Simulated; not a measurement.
# Cu2Sc2O4, r2SCAN: a self-consistent calculation at fixed positions

Program: an electronic-structure code (development build), plane waves with its own PAW datasets. The cell matches entry 4000161 of the Crystallography Open Database, at 1.008 times its volume per atom.

## Input

Lengths are in Å, energies in eV and positions fractional. Keys for the starting density, mixing and convergence are left out.

```yaml
crystal:
  lattice:
    - [3.22576521, 0.0, 0.0]
    - [-1.6128826, 2.79359108, 0.0]
    - [0.0, 0.0, 11.4350083]
  atoms:
    - { symbol: Cu, position: [0.3333, 0.6667, 0.25] }
    - { symbol: Cu, position: [0.6666, 0.3333, 0.75] }
    - { symbol: Sc, position: [0.0, 0.0, 0.0] }
    - { symbol: Sc, position: [0.0, 0.0, 0.5] }
    - { symbol: O, position: [0.3333, 0.6667, 0.0895] }
    - { symbol: O, position: [0.6666, 0.3333, 0.5895] }
    - { symbol: O, position: [0.3333, 0.6667, 0.4105] }
    - { symbol: O, position: [0.6667, 0.3334, 0.9105] }
kpoints:
  mp_grid: { grid: [6, 6, 2], shift: [0.0, 0.0, 0.5] }
magnetization:
  spin_polarized: true
scf:
  occupations: { method: fermi_dirac, width: 0.0757 }
hamiltonian:
  pseudopotentials: { kind: paw }
  xc: r2scan
basis:
  ecutwfc: 500
```

## Result

- Free energy: -19828.3520 eV per cell, -2478.5440 eV per atom (its zero depends on the PAW datasets)
- Energy extrapolated to zero smearing: -19828.3520 eV per cell
- Valence electrons: 84
- k-points at the start of the run: 36
- Spin: collinear, with every site's spin moment under 0.01 μB

Electrons near each atom are the smooth valence density's integral over a sphere (radii in Å: Cu 1.40, Sc 1.40, O 0.95). The spheres may overlap, only waves up to 11 Å⁻¹ are summed, and the values aren't ionic charges.

| Atom | Electrons |
|---|---|
| Cu 1 | 19.00 |
| Cu 2 | 19.00 |
| Sc 3 | 9.89 |
| Sc 4 | 9.89 |
| O 5 | 5.80 |
| O 6 | 5.80 |
| O 7 | 5.80 |
| O 8 | 5.80 |

Long-wave Fourier components of the smooth valence density, as its integral over the cell times exp(-iG·r), in electrons:

| h k l | d, Å | Re | Im |
|---|---|---|---|
| 0 0 2 | 5.718 | -7.14 | 0.00 |
| 0 0 4 | 2.859 | 29.7 | 0.00 |
| 1 0 0 | 2.794 | -11.0 | -0.01 |
| 1 -1 0 | 2.794 | -11.0 | -0.01 |
| 0 1 0 | 2.794 | -10.9 | 0.00 |
| 1 0 1 | 2.714 | -31.8 | -0.01 |
| 1 0 -1 | 2.714 | 31.8 | 0.01 |
| 1 -1 1 | 2.714 | 31.8 | 0.01 |
| 1 -1 -1 | 2.714 | -31.8 | -0.01 |
| 0 1 1 | 2.714 | 31.8 | 0.00 |
| 0 1 -1 | 2.714 | -31.8 | 0.00 |
| 1 0 2 | 2.510 | 20.5 | 0.01 |
| 1 0 -2 | 2.510 | 20.5 | 0.00 |
| 1 -1 2 | 2.510 | 20.5 | 0.00 |

This state isn't known to be the ground state.
